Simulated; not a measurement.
# NdBi, revPBE0: a self-consistent calculation at fixed positions

Program: an electronic-structure code (development build), plane waves with its own PAW datasets. The system is an isolated atom, molecule or cluster in a periodic box.

## Input

Lengths are in Å, energies in eV and positions fractional. Keys for the starting density, mixing and convergence are left out.

```yaml
crystal:
  lattice:
    - [14.604775, 0.0, 0.0]
    - [0.0, 14.604775, 0.0]
    - [0.0, 0.0, 14.604775]
  atoms:
    - { symbol: Nd, position: [0.5, 0.5, 0.328823111], spin: 4.0 }
    - { symbol: Bi, position: [0.5, 0.5, 0.671176889], spin: 3.0 }
kpoints:
  mp_grid: { grid: [1, 1, 1], shift: [0, 0, 0] }
magnetization:
  spin_polarized: true
scf:
  occupations: { method: gaussian, width: 0.0882 }
hamiltonian:
  pseudopotentials: { kind: paw }
  xc: revpbe0
basis:
  ecutwfc: 420
```

## Result

- Free energy: -19739.3946 eV per cell, -9869.6973 eV per atom (its zero depends on the PAW datasets)
- Energy extrapolated to zero smearing: -19739.3946 eV per cell
- Valence electrons: 29
- k-points at the start of the run: 1
- Spin: collinear
- Total spin moment of the cell: about 7.0 μB

Electrons near each atom are the smooth valence density's integral over a sphere (radii in Å: Nd 1.40, Bi 1.40). The spheres may overlap, only waves up to 11 Å⁻¹ are summed, and the values aren't ionic charges. The spin moments are the program's own, from other spheres that don't overlap.

| Atom | Electrons | Spin moment, μB |
|---|---|---|
| Nd 1 | 11.50 | 4.14 |
| Bi 2 | 12.68 | 2.39 |

Long-wave Fourier components of the smooth valence density, as its integral over the cell times exp(-iG·r), in electrons:

| h k l | d, Å | Re | Im |
|---|---|---|---|
| 0 0 1 | 14.605 | -13.3 | 1.25 |
| 0 1 0 | 14.605 | -27.9 | 0.00 |
| 1 0 0 | 14.605 | -27.9 | 0.00 |
| 0 1 1 | 10.327 | 12.8 | -1.30 |
| 0 1 -1 | 10.327 | 12.8 | 1.30 |
| 1 0 1 | 10.327 | 12.8 | -1.30 |
| 1 0 -1 | 10.327 | 12.8 | 1.30 |
| 1 1 0 | 10.327 | 26.9 | 0.00 |
| 1 -1 0 | 10.327 | 26.9 | 0.00 |
| 1 1 1 | 8.432 | -12.3 | 1.33 |
| 1 1 -1 | 8.432 | -12.3 | -1.33 |
| 1 -1 1 | 8.432 | -12.3 | 1.33 |
| 1 -1 -1 | 8.432 | -12.3 | -1.33 |
| 0 0 2 | 7.302 | -13.6 | -1.29 |

A later search on this cell and these settings reached a state 29 meV per atom lower, so the state above isn't the ground state.
